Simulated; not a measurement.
# Si2N2, PBE: a self-consistent calculation at fixed positions

Program: an electronic-structure code (development build), plane waves with its own PAW datasets. The cell is a known structure type with other elements put in, at an estimated volume. It was generated, and needn't be a real material.

## Input

Lengths are in Å, energies in eV and positions fractional. Keys for the starting density, mixing and convergence are left out.

```yaml
crystal:
  lattice:
    - [1.475508, 2.555666, 0.0]
    - [-2.951028, 0.0, 0.0]
    - [0.0, 0.0, 7.850425]
  atoms:
    - { symbol: Si, position: [0.66667, 0.33334, 0.25] }
    - { symbol: Si, position: [0.33333, 0.66667, 0.75] }
    - { symbol: "N", position: [0.66667, 0.33334, 0.75] }
    - { symbol: "N", position: [0.33333, 0.66667, 0.25] }
kpoints:
  mp_grid: { grid: [7, 7, 3], shift: [0.0, 0.0, 0.0] }
magnetization:
  spin_polarized: false
scf:
  occupations: { method: fermi_dirac }
  lower_state_search: "off"
hamiltonian:
  pseudopotentials: { kind: paw }
  xc: pbe
basis:
  ecutwfc: 420
```

## Result

- Free energy: -2038.1003 eV per cell, -509.5251 eV per atom (its zero depends on the PAW datasets)
- Energy extrapolated to zero smearing: -2038.0500 eV per cell
- Valence electrons: 18
- k-points at the start of the run: 16
- Spin: not polarised

Electrons near each atom are the smooth valence density's integral over a sphere (radii in Å: Si 1.40, N 1.02). The spheres may overlap, only waves up to 11 Å⁻¹ are summed, and the values aren't ionic charges.

| Atom | Electrons |
|---|---|
| Si 1 | 5.14 |
| Si 2 | 5.14 |
| N 3 | 5.32 |
| N 4 | 5.32 |

Long-wave Fourier components of the smooth valence density, as its integral over the cell times exp(-iG·r), in electrons:

| h k l | d, Å | Re | Im |
|---|---|---|---|
| 0 0 2 | 3.925 | -11.3 | 0.00 |
| 0 1 0 | 2.556 | -3.67 | 0.00 |
| 1 0 0 | 2.556 | -3.67 | 0.00 |
| 1 -1 0 | 2.556 | -3.67 | 0.00 |
| 0 1 1 | 2.430 | 4.21 | 0.00 |
| 0 1 -1 | 2.430 | -4.21 | 0.00 |
| 1 0 1 | 2.430 | -4.21 | 0.00 |
| 1 0 -1 | 2.430 | 4.21 | 0.00 |
| 1 -1 1 | 2.430 | 4.21 | 0.00 |
| 1 -1 -1 | 2.430 | -4.21 | 0.00 |
| 0 1 2 | 2.142 | 2.66 | 0.00 |
| 0 1 -2 | 2.142 | 2.66 | 0.00 |
| 1 0 2 | 2.142 | 2.66 | 0.00 |
| 1 0 -2 | 2.142 | 2.66 | 0.00 |

This state isn't known to be the ground state.
